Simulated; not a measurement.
# Mg4Pt2Si2, PBE: a self-consistent calculation at fixed positions

Program: an electronic-structure code (development build), plane waves with its own PAW datasets. The cell is strained, with displaced atoms. It was generated, and needn't be a real material.

## Input

Lengths are in Å, energies in eV and positions fractional. Keys for the starting density, mixing and convergence are left out.

```yaml
crystal:
  lattice:
    - [2.127635, 3.707988, 0.003559]
    - [-2.128766, 3.708641, -0.004007]
    - [0.015192, -0.000519, 8.570982]
  atoms:
    - { symbol: Mg, position: [0.371363, 0.307012, 0.578288] }
    - { symbol: Mg, position: [0.619009, 0.656107, 0.080185] }
    - { symbol: Mg, position: [0.382173, 0.244782, 0.911103] }
    - { symbol: Mg, position: [0.670347, 0.671301, 0.409904] }
    - { symbol: Pt, position: [0.338479, 0.35256, 0.258326] }
    - { symbol: Pt, position: [0.657871, 0.67552, 0.755246] }
    - { symbol: Si, position: [0.970458, 0.043128, 0.241587] }
    - { symbol: Si, position: [0.97259, 0.038327, 0.772431] }
kpoints:
  mp_grid: { grid: [5, 5, 2], shift: [0.5, 0.5, 0.5] }
magnetization:
  spin_polarized: false
scf:
  occupations: { method: fermi_dirac }
  lower_state_search: "off"
hamiltonian:
  pseudopotentials: { kind: paw }
  xc: pbe
basis:
  ecutwfc: 420
```

## Result

- Free energy: -34016.8544 eV per cell, -4252.1068 eV per atom (its zero depends on the PAW datasets)
- Energy extrapolated to zero smearing: -34016.8179 eV per cell
- Valence electrons: 84
- k-points at the start of the run: 25
- Spin: not polarised

Electrons near each atom are the smooth valence density's integral over a sphere (radii in Å: Mg 1.40, Pt 1.40, Si 1.40). The spheres may overlap, only waves up to 11 Å⁻¹ are summed, and the values aren't ionic charges.

| Atom | Electrons |
|---|---|
| Mg 1 | 9.09 |
| Mg 2 | 9.16 |
| Mg 3 | 9.30 |
| Mg 4 | 9.15 |
| Pt 5 | 17.25 |
| Pt 6 | 17.24 |
| Si 7 | 3.57 |
| Si 8 | 3.59 |

Long-wave Fourier components of the smooth valence density, as the integral over the cell of the density times exp(-iG·r), in electrons:

| h k l | d, Å | Re | Im |
|---|---|---|---|
| 0 0 1 | 8.571 | 0.32 | -0.17 |
| 0 0 2 | 4.285 | -16.1 | 3.81 |
| 1 1 0 | 3.708 | -21.8 | -1.05 |
| 0 1 0 | 3.692 | -20.6 | -1.43 |
| 1 0 0 | 3.691 | -30.9 | 1.71 |
| 1 1 -1 | 3.404 | -7.54 | -0.26 |
| 1 1 1 | 3.403 | 9.90 | -6.82 |
| 0 1 -1 | 3.395 | 9.02 | -4.14 |
| 1 0 1 | 3.394 | -10.6 | -0.70 |
| 0 1 1 | 3.387 | -4.23 | 5.16 |
| 1 0 -1 | 3.386 | 7.60 | 1.38 |
| 0 0 3 | 2.857 | -0.03 | -0.01 |
| 1 1 -2 | 2.804 | 1.33 | 3.93 |
| 1 1 2 | 2.804 | 0.94 | -5.91 |

This state isn't known to be the ground state.
